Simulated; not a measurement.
# Bi2O9SrTa2, r2SCAN: a self-consistent calculation at fixed positions

Program: an electronic-structure code (development build), plane waves with its own PAW datasets. The cell is strained, with displaced atoms. It was generated, and needn't be a real material.

## Input

Lengths are in Å, energies in eV and positions fractional. Keys for the starting density, mixing and convergence are left out.

```yaml
crystal:
  lattice:
    - [-1.99012089, 1.98658362, 12.7015945]
    - [1.9798952, -1.98053573, 12.69905269]
    - [1.99047786, 1.9808927, -12.70064987]
  atoms:
    - { symbol: Bi, position: [0.20547462, 0.19997513, 0.00508967] }
    - { symbol: Bi, position: [0.80224838, 0.7960192, 0.99954913] }
    - { symbol: O, position: [0.49856129, 0.50345717, 0.0009395] }
    - { symbol: O, position: [0.35320005, 0.34926365, 0.0046707] }
    - { symbol: O, position: [0.65276095, 0.65175224, 0.99862631] }
    - { symbol: Sr, position: [0.9934307, 0.00036455, 0.99469592] }
    - { symbol: O, position: [0.74791943, 0.25268062, 0.49997408] }
    - { symbol: O, position: [0.25431116, 0.74777577, 0.50204014] }
    - { symbol: O, position: [0.57824354, 0.08498178, 0.51247344] }
    - { symbol: O, position: [0.07632588, 0.58287988, 0.50668953] }
    - { symbol: O, position: [0.43116445, 0.93211747, 0.51270373] }
    - { symbol: O, position: [0.92587105, 0.42085347, 0.49768575] }
    - { symbol: Ta, position: [0.41089495, 0.41674416, 0.99996716] }
    - { symbol: Ta, position: [0.59150275, 0.58593656, 0.00517747] }
kpoints:
  mp_grid: { grid: [5, 5, 6], shift: [0.0, 0.0, 0.5] }
magnetization:
  spin_polarized: false
scf:
  occupations: { method: fermi_dirac }
  lower_state_search: "off"
hamiltonian:
  pseudopotentials: { kind: paw }
  xc: r2scan
basis:
  ecutwfc: 500
```

## Result

- Free energy: -53393.4981 eV per cell, -3813.8213 eV per atom (its zero depends on the PAW datasets)
- Energy extrapolated to zero smearing: -53393.4889 eV per cell
- Valence electrons: 120
- k-points at the start of the run: 75
- Spin: not polarised

Electrons near each atom are the smooth valence density's integral over a sphere (radii in Å: Bi 1.40, O 0.95, Sr 1.40, Ta 1.40). The spheres may overlap, only waves up to 11 Å⁻¹ are summed, and the values aren't ionic charges.

| Atom | Electrons |
|---|---|
| Bi 1 | 12.45 |
| Bi 2 | 12.47 |
| O 3 | 5.73 |
| O 4 | 5.95 |
| O 5 | 5.88 |
| Sr 6 | 8.02 |
| O 7 | 5.66 |
| O 8 | 5.66 |
| O 9 | 5.81 |
| O 10 | 5.81 |
| O 11 | 5.81 |
| O 12 | 5.81 |
| Ta 13 | 12.50 |
| Ta 14 | 12.33 |

Long-wave Fourier components of the smooth valence density, as the integral over the cell of the density times exp(-iG·r), in electrons:

| h k l | d, Å | Re | Im |
|---|---|---|---|
| 1 1 -1 | 12.700 | 2.00 | -0.05 |
| 2 2 -2 | 6.350 | 4.90 | 0.29 |
| 3 3 -3 | 4.233 | -21.2 | 0.07 |
| 1 0 -1 | 3.923 | -12.9 | 0.25 |
| 0 1 0 | 3.922 | -13.6 | -0.08 |
| 1 0 0 | 3.920 | -13.5 | 0.50 |
| 0 1 -1 | 3.920 | -13.0 | -0.34 |
| 2 1 -2 | 3.596 | -3.84 | 0.01 |
| 1 2 -1 | 3.594 | -3.20 | -0.28 |
| 2 1 -1 | 3.593 | -3.29 | 0.29 |
| 1 2 -2 | 3.592 | -4.49 | -0.58 |
| 4 4 -4 | 3.175 | -12.1 | -0.09 |
| 3 2 -3 | 3.130 | 28.1 | -0.15 |
| 3 2 -2 | 3.128 | 27.8 | -0.23 |

This state isn't known to be the ground state.
